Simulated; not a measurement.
# Sm2S2, r2SCAN: a self-consistent calculation at fixed positions

Program: an electronic-structure code (development build), plane waves with its own PAW datasets. The cell is a known structure type with other elements put in, at an estimated volume. It was generated, and needn't be a real material.

## Input

Lengths are in Å, energies in eV and positions fractional. Keys for the starting density, mixing and convergence are left out.

```yaml
crystal:
  lattice:
    - [6.09260301, 3.04630151, 3.04630151]
    - [3.04630151, 6.09260301, 3.04630151]
    - [3.04630151, 3.04630151, 6.09260301]
  atoms:
    - { symbol: Sm, position: [0.0, 0.0, 0.0], spin: 6.0 }
    - { symbol: Sm, position: [0.5, 0.5, 0.5], spin: 6.0 }
    - { symbol: S, position: [0.25, 0.25, 0.25] }
    - { symbol: S, position: [0.75, 0.75, 0.75] }
kpoints:
  mp_grid: { grid: [5, 5, 5], shift: [0.0, 0.0, 0.0] }
magnetization:
  spin_polarized: true
scf:
  occupations: { method: fermi_dirac, width: 0.0903 }
hamiltonian:
  pseudopotentials: { kind: paw }
  xc: r2scan
basis:
  ecutwfc: 500
```

## Result

- Free energy: -18337.7179 eV per cell, -4584.4295 eV per atom (its zero depends on the PAW datasets)
- Energy extrapolated to zero smearing: -18337.6638 eV per cell
- Valence electrons: 44
- k-points at the start of the run: 63 (the crystal's symmetry wasn't imposed)
- Spin: collinear
- Total spin moment of the cell: about 11.9 μB

Electrons near each atom are the smooth valence density's integral over a sphere (radii in Å: Sm 1.40, S 1.32). The spheres may overlap, only waves up to 11 Å⁻¹ are summed, and the values aren't ionic charges. The spin moments are the program's own, from other spheres that don't overlap.

| Atom | Electrons | Spin moment, μB |
|---|---|---|
| Sm 1 | 13.69 | 5.76 |
| Sm 2 | 13.69 | 5.76 |
| S 3 | 5.35 | -0.06 |
| S 4 | 5.35 | -0.06 |

Long-wave Fourier components of the smooth valence density, as its integral over the cell times exp(-iG·r), in electrons:

| h k l | d, Å | Re | Im |
|---|---|---|---|
| 2 2 2 | 3.518 | 13.2 | 0.00 |
| 1 0 1 | 3.518 | 13.2 | 0.00 |
| 0 1 1 | 3.518 | 13.2 | 0.00 |
| 1 1 0 | 3.518 | 13.2 | 0.00 |
| 2 1 1 | 3.046 | 23.4 | 0.00 |
| 1 1 2 | 3.046 | 23.4 | 0.00 |
| 1 2 1 | 3.046 | 23.4 | 0.00 |
| 2 3 3 | 2.154 | 14.0 | 0.00 |
| 3 2 3 | 2.154 | 14.0 | 0.00 |
| 3 3 2 | 2.154 | 14.0 | 0.00 |
| 1 -1 0 | 2.154 | 14.0 | 0.00 |
| 0 1 -1 | 2.154 | 14.0 | 0.00 |
| 1 0 -1 | 2.154 | 14.0 | 0.00 |
| 1 2 0 | 2.060 | 0.02 | 0.00 |

This state isn't known to be the ground state. An open f shell has many self-consistent states, and a run often ends in a higher one.
